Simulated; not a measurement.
# Ru2As2, PBE +U: a self-consistent calculation at fixed positions

Program: an electronic-structure code (development build), plane waves with its own PAW datasets. The cell is a known structure type with other elements put in, at an estimated volume. It was generated, and needn't be a real material.

## Input

Lengths are in Å, energies in eV and positions fractional. Keys for the starting density, mixing and convergence are left out.

```yaml
crystal:
  lattice:
    - [5.34190277, 2.67095139, 2.67095139]
    - [2.67095139, 5.34190277, 2.67095139]
    - [2.67095139, 2.67095139, 5.34190277]
  atoms:
    - { symbol: Ru, position: [0.0, 0.0, 0.0], spin: 5.0 }
    - { symbol: Ru, position: [0.5, 0.5, 0.5], spin: 5.0 }
    - { symbol: As, position: [0.25, 0.25, 0.25] }
    - { symbol: As, position: [0.75, 0.75, 0.75] }
kpoints:
  mp_grid: { grid: [6, 6, 6], shift: [0.5, 0.5, 0.5] }
magnetization:
  spin_polarized: true
scf:
  occupations: { method: fermi_dirac }
hamiltonian:
  pseudopotentials: { kind: paw }
  xc: pbe
  hubbard:
    projectors: all-electron-ortho-atomic
    sites: [{ species: Ru, l: d, u_eff: 2.89 }]
basis:
  ecutwfc: 420
```

## Result

- Free energy: -21463.0492 eV per cell, -5365.7623 eV per atom (its zero depends on the PAW datasets)
- Energy extrapolated to zero smearing: -21463.0112 eV per cell
- Valence electrons: 62
- k-points at the start of the run: 108 (the crystal's symmetry wasn't imposed)
- Spin: collinear
- Total spin moment of the cell: about 2.4 μB

Electrons near each atom are the smooth valence density's integral over a sphere (radii in Å: Ru 1.40, As 1.40). The spheres may overlap, only waves up to 11 Å⁻¹ are summed, and the values aren't ionic charges. The spin moments are the program's own, from other spheres that don't overlap.

| Atom | Electrons | Spin moment, μB |
|---|---|---|
| Ru 1 | 14.94 | 1.13 |
| Ru 2 | 14.93 | 1.14 |
| As 3 | 14.05 | -0.08 |
| As 4 | 14.05 | -0.08 |

Long-wave Fourier components of the smooth valence density, as its integral over the cell times exp(-iG·r), in electrons:

| h k l | d, Å | Re | Im |
|---|---|---|---|
| 0 0 1 | 3.221 | 0.05 | 0.00 |
| 0 1 0 | 3.221 | 0.07 | 0.00 |
| 1 0 0 | 3.221 | 0.07 | 0.00 |
| 2 2 2 | 3.084 | -0.53 | 0.00 |
| 0 1 1 | 3.084 | -0.60 | 0.00 |
| 1 0 1 | 3.084 | -0.60 | 0.00 |
| 1 1 0 | 3.084 | -0.52 | 0.00 |
| 1 1 2 | 2.671 | 35.5 | 0.00 |
| 1 2 1 | 2.671 | 35.6 | 0.00 |
| 2 1 1 | 2.671 | 35.6 | 0.00 |
| 2 1 2 | 2.451 | -0.12 | 0.00 |
| 1 2 2 | 2.451 | -0.12 | 0.00 |
| 3 3 3 | 2.056 | -0.11 | 0.00 |
| 2 2 3 | 2.056 | -0.20 | 0.00 |

This state isn't known to be the ground state.
